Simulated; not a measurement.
# Hg4Br4S4Cu4, a composed functional +U: a self-consistent calculation at fixed positions

Program: an electronic-structure code (development build), plane waves with its own PAW datasets. The cell is strained, with displaced atoms. It was generated, and needn't be a real material.

## Input

Lengths are in Å, energies in eV and positions fractional. Keys for the starting density, mixing and convergence are left out.

```yaml
crystal:
  lattice:
    - [10.079026, 0.002665, 0.014962]
    - [0.002445, 9.230225, 0.00214]
    - [0.006186, 0.000964, 4.160603]
  atoms:
    - { symbol: Hg, position: [0.254523, 0.225977, 0.506574] }
    - { symbol: Hg, position: [0.749486, 0.776814, 0.505651] }
    - { symbol: Br, position: [0.254581, 0.977777, 0.994659] }
    - { symbol: Br, position: [0.748394, 0.023335, 0.994079] }
    - { symbol: Hg, position: [0.503408, 0.499923, 0.491047] }
    - { symbol: Hg, position: [0.997707, 0.499826, 0.490303] }
    - { symbol: S, position: [0.485944, 0.247615, 0.517186] }
    - { symbol: S, position: [0.522921, 0.763761, 0.520464] }
    - { symbol: S, position: [0.985065, 0.758276, 0.47683] }
    - { symbol: S, position: [0.017379, 0.246749, 0.514044] }
    - { symbol: Br, position: [0.259793, 0.538233, 0.005046] }
    - { symbol: Br, position: [0.749805, 0.46535, 0.002298] }
    - { symbol: Cu, position: [0.579507, 0.208248, 0.004231] }
    - { symbol: Cu, position: [0.422612, 0.800992, 0.011597] }
    - { symbol: Cu, position: [0.072408, 0.786913, 0.007407] }
    - { symbol: Cu, position: [0.928254, 0.206582, 0.984567] }
kpoints:
  mp_grid: { grid: [2, 2, 4], shift: [0.0, 0.5, 0.0] }
magnetization:
  spin_polarized: false
scf:
  occupations: { method: fermi_dirac, width: 0.1258 }
  lower_state_search: "off"
hamiltonian:
  pseudopotentials: { kind: paw }
  xc: { exchange: r2scan, correlation: pbe }
  hubbard:
    projectors: all-electron-ortho-atomic
    sites: [{ species: Cu, l: d, u_eff: 1.62 }]
basis:
  ecutwfc: 500
```

## Result

- Free energy: -96625.2422 eV per cell, -6039.0776 eV per atom (its zero depends on the PAW datasets)
- Energy extrapolated to zero smearing: -96625.2418 eV per cell
- Valence electrons: 208
- k-points at the start of the run: 8
- Spin: not polarised

Electrons near each atom are the smooth valence density's integral over a sphere (radii in Å: Hg 1.40, Br 1.40, S 1.32, Cu 1.40). The spheres may overlap, only waves up to 11 Å⁻¹ are summed, and the values aren't ionic charges.

| Atom | Electrons |
|---|---|
| Hg 1 | 18.63 |
| Hg 2 | 18.69 |
| Br 3 | 6.19 |
| Br 4 | 6.19 |
| Hg 5 | 18.58 |
| Hg 6 | 18.59 |
| S 7 | 5.56 |
| S 8 | 5.53 |
| S 9 | 5.56 |
| S 10 | 5.56 |
| Br 11 | 6.07 |
| Br 12 | 6.08 |
| Cu 13 | 18.48 |
| Cu 14 | 18.48 |
| Cu 15 | 18.50 |
| Cu 16 | 18.49 |

Eigenvalues of the Hubbard occupation matrices (for one spin):

- Cu 13 3d: 0.98 0.99 0.99 0.99 1.00
- Cu 14 3d: 0.98 0.99 0.99 0.99 1.00
- Cu 15 3d: 0.97 0.98 0.99 0.99 1.00
- Cu 16 3d: 0.98 0.98 0.99 0.99 1.00

Long-wave Fourier components of the smooth valence density, as its integral over the cell times exp(-iG·r), in electrons:

| h k l | d, Å | Re | Im |
|---|---|---|---|
| 1 0 0 | 10.079 | -0.59 | 1.07 |
| 0 1 0 | 9.230 | -10.8 | -0.12 |
| 1 1 0 | 6.809 | -3.02 | 0.25 |
| 1 -1 0 | 6.805 | 0.78 | -1.08 |
| 2 0 0 | 5.040 | 36.8 | 0.46 |
| 0 2 0 | 4.615 | -54.3 | 1.62 |
| 2 1 0 | 4.424 | -25.7 | 1.13 |
| 2 -1 0 | 4.422 | -25.3 | 1.05 |
| 1 2 0 | 4.197 | 2.53 | -2.29 |
| 1 -2 0 | 4.195 | -5.95 | 2.92 |
| 0 0 1 | 4.161 | 6.30 | -0.61 |
| 1 0 1 | 3.850 | -0.70 | 0.43 |
| 1 0 -1 | 3.842 | 1.85 | -1.52 |
| 0 1 1 | 3.794 | 44.9 | 2.22 |

This state isn't known to be the ground state.
